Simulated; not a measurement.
# Ru, HSE06: a self-consistent calculation at fixed positions

Program: an electronic-structure code (development build), plane waves with its own PAW datasets. The cell is a known structure type with other elements put in, at an estimated volume. It was generated, and needn't be a real material.

## Input

Lengths are in Å, energies in eV and positions fractional. Keys for the starting density, mixing and convergence are left out.

```yaml
crystal:
  lattice:
    - [0.0, 1.920679, 1.920679]
    - [1.920679, 0.0, 1.920679]
    - [1.920679, 1.920679, 0.0]
  atoms:
    - { symbol: Ru, position: [0.0, 0.0, 0.0] }
kpoints:
  mp_grid: { grid: [5, 5, 5], shift: [0, 0, 0] }
magnetization:
  spin_polarized: false
scf:
  occupations: { method: fermi_dirac, width: 0.0235 }
hamiltonian:
  pseudopotentials: { kind: paw }
  xc: hse06
basis:
  ecutwfc: 420
```

## Result

The hybrid ran on the mesh above. Its free energy and density were then corrected to a 8×8×8 mesh, by adding the change that a PBE run showed between the two meshes.

- Free energy: -5880.1566 eV per cell, -5880.1566 eV per atom (its zero depends on the PAW datasets)
- Valence electrons: 16
- k-points at the start of the run: 10
- Spin: not polarised

Electrons near each atom are the smooth valence density's integral over a sphere (radii in Å: Ru 1.40). The spheres may overlap, only waves up to 11 Å⁻¹ are summed, and the values aren't ionic charges.

| Atom | Electrons |
|---|---|
| Ru 1 | 15.29 |

Long-wave Fourier components of the smooth valence density, as its integral over the cell times exp(-iG·r), in electrons:

| h k l | d, Å | Re | Im |
|---|---|---|---|
| 0 0 1 | 2.218 | 6.70 | 0.00 |
| 0 1 0 | 2.218 | 6.70 | 0.00 |
| 1 0 0 | 2.218 | 6.70 | 0.00 |
| 1 1 1 | 2.218 | 6.70 | 0.00 |
| 0 1 1 | 1.921 | 5.32 | 0.00 |
| 1 0 1 | 1.921 | 5.32 | 0.00 |
| 1 1 0 | 1.921 | 5.32 | 0.00 |
| 1 2 1 | 1.358 | 2.30 | 0.00 |
| 2 1 1 | 1.358 | 2.30 | 0.00 |
| 0 1 -1 | 1.358 | 2.30 | 0.00 |
| 1 0 -1 | 1.358 | 2.30 | 0.00 |
| 1 1 2 | 1.358 | 2.30 | 0.00 |
| 1 -1 0 | 1.358 | 2.30 | 0.00 |
| 0 1 2 | 1.158 | 1.17 | 0.00 |

This state isn't known to be the ground state.
